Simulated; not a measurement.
# PrBCo3, PBE: a self-consistent calculation at fixed positions

Program: an electronic-structure code (development build), plane waves with its own PAW datasets. The cell is a known structure type with other elements put in, then strained and with its atoms displaced. It was generated, and needn't be a real material.

## Input

Lengths are in Å, energies in eV and positions fractional. Keys for the starting density, mixing and convergence are left out.

```yaml
crystal:
  lattice:
    - [3.933532, -0.187961, 0.044089]
    - [-0.187961, 4.191153, -0.132804]
    - [0.044089, -0.132804, 3.996075]
  atoms:
    - { symbol: Pr, position: [0.028824, 0.013807, 0.01688] }
    - { symbol: B, position: [0.55412, 0.491181, 0.47621] }
    - { symbol: Co, position: [0.012861, 0.515206, 0.551587] }
    - { symbol: Co, position: [0.539276, 0.02753, 0.520989] }
    - { symbol: Co, position: [0.455541, 0.515844, 0.005255] }
kpoints:
  mp_grid: { grid: [5, 4, 5], shift: [0.0, 0.5, 0.5] }
magnetization:
  spin_polarized: false
scf:
  occupations: { method: fermi_dirac }
  lower_state_search: "off"
hamiltonian:
  pseudopotentials: { kind: paw }
  xc: pbe
basis:
  ecutwfc: 420
```

## Result

- Free energy: -22469.4440 eV per cell, -4493.8888 eV per atom (its zero depends on the PAW datasets)
- Energy extrapolated to zero smearing: -22469.2767 eV per cell
- Valence electrons: 67
- k-points at the start of the run: 50
- Spin: not polarised

Electrons near each atom are the smooth valence density's integral over a sphere (radii in Å: Pr 1.40, B 1.15, Co 1.39). The spheres may overlap, only waves up to 11 Å⁻¹ are summed, and the values aren't ionic charges.

| Atom | Electrons |
|---|---|
| Pr 1 | 10.67 |
| B 2 | 3.31 |
| Co 3 | 17.09 |
| Co 4 | 16.89 |
| Co 5 | 17.01 |

Long-wave Fourier components of the smooth valence density, as its integral over the cell times exp(-iG·r), in electrons:

| h k l | d, Å | Re | Im |
|---|---|---|---|
| 0 1 0 | 4.171 | -8.41 | -0.52 |
| 0 0 1 | 3.989 | -7.49 | 4.81 |
| 1 0 0 | 3.921 | -7.42 | -2.33 |
| 1 -1 0 | 2.997 | -6.67 | 4.30 |
| 0 1 -1 | 2.979 | -5.99 | 4.17 |
| 1 0 1 | 2.822 | -5.64 | -4.39 |
| 0 1 1 | 2.796 | -6.46 | -0.35 |
| 1 0 -1 | 2.772 | -5.28 | -9.06 |
| 1 1 0 | 2.735 | -5.21 | 7.54 |
| 1 -1 1 | 2.467 | 35.2 | -2.42 |
| 1 -1 -1 | 2.331 | 33.6 | 9.07 |
| 1 1 -1 | 2.287 | 33.7 | 0.61 |
| 1 1 1 | 2.226 | 30.5 | -9.98 |
| 0 2 0 | 2.086 | 31.9 | -7.58 |

This state isn't known to be the ground state.
